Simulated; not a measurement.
# B2YIr3, r2SCAN: a self-consistent calculation at fixed positions

Program: an electronic-structure code (development build), plane waves with its own PAW datasets. The cell is strained, with displaced atoms. It was generated, and needn't be a real material.

## Input

Lengths are in Å, energies in eV and positions fractional. Keys for the starting density, mixing and convergence are left out.

```yaml
crystal:
  lattice:
    - [2.766421, 4.702083, 0.047511]
    - [2.725645, -4.678514, -0.002479]
    - [-0.004913, -0.016395, -3.006477]
  atoms:
    - { symbol: B, position: [0.315934, 0.626634, 0.074664] }
    - { symbol: B, position: [0.643909, 0.362443, 0.028181] }
    - { symbol: "Y", position: [0.997243, 0.999426, 0.018638] }
    - { symbol: Ir, position: [0.502477, 0.999287, 0.540505] }
    - { symbol: Ir, position: [0.972737, 0.51268, 0.519865] }
    - { symbol: Ir, position: [0.5093, 0.534779, 0.53888] }
kpoints:
  mp_grid: { grid: [4, 4, 6], shift: [0.5, 0.5, 0.0] }
magnetization:
  spin_polarized: false
scf:
  occupations: { method: fermi_dirac, width: 0.0401 }
  lower_state_search: "off"
hamiltonian:
  pseudopotentials: { kind: paw }
  xc: r2scan
basis:
  ecutwfc: 500
```

## Result

- Free energy: -40022.2285 eV per cell, -6670.3714 eV per atom (its zero depends on the PAW datasets)
- Energy extrapolated to zero smearing: -40022.2218 eV per cell
- Valence electrons: 68
- k-points at the start of the run: 48
- Spin: not polarised

Electrons near each atom are the smooth valence density's integral over a sphere (radii in Å: B 1.15, Y 1.40, Ir 1.40). The spheres may overlap, only waves up to 11 Å⁻¹ are summed, and the values aren't ionic charges.

| Atom | Electrons |
|---|---|
| B 1 | 3.42 |
| B 2 | 3.37 |
| Y 3 | 9.00 |
| Ir 4 | 16.30 |
| Ir 5 | 16.45 |
| Ir 6 | 16.84 |

Long-wave Fourier components of the smooth valence density, as the integral over the cell of the density times exp(-iG·r), in electrons:

| h k l | d, Å | Re | Im |
|---|---|---|---|
| 1 0 0 | 4.757 | -8.14 | 3.20 |
| 0 1 0 | 4.722 | -8.25 | 4.03 |
| 1 -1 0 | 4.690 | -6.72 | -0.94 |
| 0 0 1 | 3.006 | -21.5 | 4.67 |
| 1 1 0 | 2.746 | -2.54 | -2.69 |
| 2 -1 0 | 2.727 | -1.62 | -4.37 |
| 1 -2 0 | 2.707 | -2.38 | -0.09 |
| 1 0 -1 | 2.557 | 11.8 | 1.30 |
| 1 -1 -1 | 2.543 | 11.5 | 1.87 |
| 0 1 -1 | 2.539 | 11.2 | -1.64 |
| 0 1 1 | 2.532 | 10.5 | -3.44 |
| 1 0 1 | 2.526 | 10.4 | -5.18 |
| 1 -1 1 | 2.519 | 11.7 | -0.84 |
| 2 0 0 | 2.379 | 25.1 | 1.42 |

This state isn't known to be the ground state.
